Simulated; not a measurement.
# S4Br4Ge4, BLYP: a self-consistent calculation at fixed positions

Program: an electronic-structure code (development build), plane waves with its own PAW datasets. The cell is a known structure type with other elements put in, then strained and with its atoms displaced. It was generated, and needn't be a real material.

## Input

Lengths are in Å, energies in eV and positions fractional. Keys for the starting density, mixing and convergence are left out.

```yaml
crystal:
  lattice:
    - [7.52972, -0.046455, 0.066297]
    - [-0.054953, 9.054661, -0.011415]
    - [0.031936, -0.004648, 3.662654]
  atoms:
    - { symbol: S, position: [0.841379, 0.089759, 0.173516] }
    - { symbol: S, position: [0.146339, 0.857364, 0.705711] }
    - { symbol: S, position: [0.311109, 0.404955, 0.211466] }
    - { symbol: S, position: [0.691516, 0.571019, 0.689072] }
    - { symbol: Br, position: [0.491142, 0.851146, 0.307058] }
    - { symbol: Br, position: [0.505085, 0.16985, 0.806977] }
    - { symbol: Br, position: [0.988239, 0.672094, 0.34832] }
    - { symbol: Br, position: [0.976765, 0.320769, 0.691002] }
    - { symbol: Ge, position: [0.067835, 0.152079, 0.22731] }
    - { symbol: Ge, position: [0.855191, 0.872985, 0.762475] }
    - { symbol: Ge, position: [0.611278, 0.369825, 0.263511] }
    - { symbol: Ge, position: [0.358503, 0.643935, 0.773066] }
kpoints:
  mp_grid: { grid: [3, 2, 5], shift: [0.0, 0.5, 0.5] }
magnetization:
  spin_polarized: false
scf:
  occupations: { method: fermi_dirac, width: 0.0283 }
  lower_state_search: "off"
hamiltonian:
  pseudopotentials: { kind: paw }
  xc: blyp
basis:
  ecutwfc: 420
```

## Result

- Free energy: -32020.0313 eV per cell, -2668.3359 eV per atom (its zero depends on the PAW datasets)
- Energy extrapolated to zero smearing: -32020.0204 eV per cell
- Valence electrons: 108
- k-points at the start of the run: 15
- Spin: not polarised

Electrons near each atom are the smooth valence density's integral over a sphere (radii in Å: S 1.32, Br 1.40, Ge 1.40). The spheres may overlap, only waves up to 11 Å⁻¹ are summed, and the values aren't ionic charges.

| Atom | Electrons |
|---|---|
| S 1 | 5.96 |
| S 2 | 5.37 |
| S 3 | 5.24 |
| S 4 | 5.23 |
| Br 5 | 6.06 |
| Br 6 | 6.08 |
| Br 7 | 6.14 |
| Br 8 | 6.24 |
| Ge 9 | 13.64 |
| Ge 10 | 12.88 |
| Ge 11 | 12.80 |
| Ge 12 | 12.58 |

Long-wave Fourier components of the smooth valence density, as its integral over the cell times exp(-iG·r), in electrons:

| h k l | d, Å | Re | Im |
|---|---|---|---|
| 0 1 0 | 9.054 | -0.63 | -0.59 |
| 1 0 0 | 7.528 | 3.64 | 4.58 |
| 1 -1 0 | 5.824 | 15.7 | 5.94 |
| 1 1 0 | 5.754 | 22.7 | 2.82 |
| 0 2 0 | 4.527 | -12.0 | 2.19 |
| 1 -2 0 | 3.901 | 12.7 | 9.99 |
| 1 2 0 | 3.859 | -20.0 | 0.11 |
| 2 0 0 | 3.764 | 11.9 | 4.09 |
| 0 0 1 | 3.662 | -0.44 | 0.52 |
| 2 -1 0 | 3.491 | 28.1 | 13.6 |
| 2 1 0 | 3.461 | -17.2 | -6.81 |
| 0 1 -1 | 3.398 | 30.5 | -4.67 |
| 0 1 1 | 3.392 | -23.3 | -3.07 |
| 1 0 1 | 3.316 | -0.45 | -2.49 |

This state isn't known to be the ground state.
